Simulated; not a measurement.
# SmO6Ba2Re, PBE: a self-consistent calculation at fixed positions

Program: an electronic-structure code (development build), plane waves with its own PAW datasets. The cell is strained, with displaced atoms. It was generated, and needn't be a real material.

## Input

Lengths are in Å, energies in eV and positions fractional. Keys for the starting density, mixing and convergence are left out.

```yaml
crystal:
  lattice:
    - [0.014016, 4.344441, 4.280482]
    - [4.309543, 0.01895, 4.275548]
    - [4.337492, 4.367455, -0.008999]
  atoms:
    - { symbol: Sm, position: [0.495662, 0.500455, 0.502794] }
    - { symbol: O, position: [0.742194, 0.242935, 0.258819] }
    - { symbol: O, position: [0.226005, 0.730083, 0.279001] }
    - { symbol: O, position: [0.21506, 0.760048, 0.759083] }
    - { symbol: O, position: [0.763306, 0.23858, 0.758021] }
    - { symbol: O, position: [0.254021, 0.244374, 0.723536] }
    - { symbol: O, position: [0.740704, 0.753821, 0.222539] }
    - { symbol: Ba, position: [0.228779, 0.224481, 0.281995] }
    - { symbol: Ba, position: [0.733559, 0.812023, 0.697214] }
    - { symbol: Re, position: [0.992456, 0.035978, 0.972979] }
kpoints:
  mp_grid: { grid: [4, 4, 4], shift: [0.5, 0.0, 0.5] }
magnetization:
  spin_polarized: false
scf:
  occupations: { method: fermi_dirac }
  lower_state_search: "off"
hamiltonian:
  pseudopotentials: { kind: paw }
  xc: pbe
basis:
  ecutwfc: 420
```

## Result

- Free energy: -34420.6648 eV per cell, -3442.0665 eV per atom (its zero depends on the PAW datasets)
- Energy extrapolated to zero smearing: -34420.3233 eV per cell
- Valence electrons: 87
- k-points at the start of the run: 32
- Spin: not polarised

Electrons near each atom are the smooth valence density's integral over a sphere (radii in Å: Sm 1.40, O 0.95, Ba 1.40, Re 1.40). The spheres may overlap, only waves up to 11 Å⁻¹ are summed, and the values aren't ionic charges.

| Atom | Electrons |
|---|---|
| Sm 1 | 14.18 |
| O 2 | 5.64 |
| O 3 | 5.59 |
| O 4 | 5.61 |
| O 5 | 5.68 |
| O 6 | 5.68 |
| O 7 | 5.60 |
| Ba 8 | 7.34 |
| Ba 9 | 7.37 |
| Re 10 | 13.58 |

Long-wave Fourier components of the smooth valence density, as its integral over the cell times exp(-iG·r), in electrons:

| h k l | d, Å | Re | Im |
|---|---|---|---|
| 0 0 1 | 5.005 | -4.99 | 1.93 |
| 1 1 1 | 4.991 | -0.70 | -0.27 |
| 1 0 0 | 4.970 | 1.21 | 0.39 |
| 0 1 0 | 4.963 | 3.05 | -2.83 |
| 1 0 1 | 4.346 | 21.6 | 4.10 |
| 0 1 1 | 4.316 | 21.4 | 2.11 |
| 1 1 0 | 4.282 | 21.5 | 0.82 |
| 1 1 2 | 3.078 | 14.2 | 6.21 |
| 0 1 -1 | 3.052 | 13.5 | -4.15 |
| 2 1 1 | 3.049 | 14.9 | 1.40 |
| 1 -1 0 | 3.048 | 14.3 | 3.45 |
| 1 0 -1 | 3.045 | 14.6 | 0.77 |
| 1 2 1 | 3.035 | 14.3 | -3.49 |
| 1 0 2 | 2.624 | 1.19 | 3.47 |

This state isn't known to be the ground state.
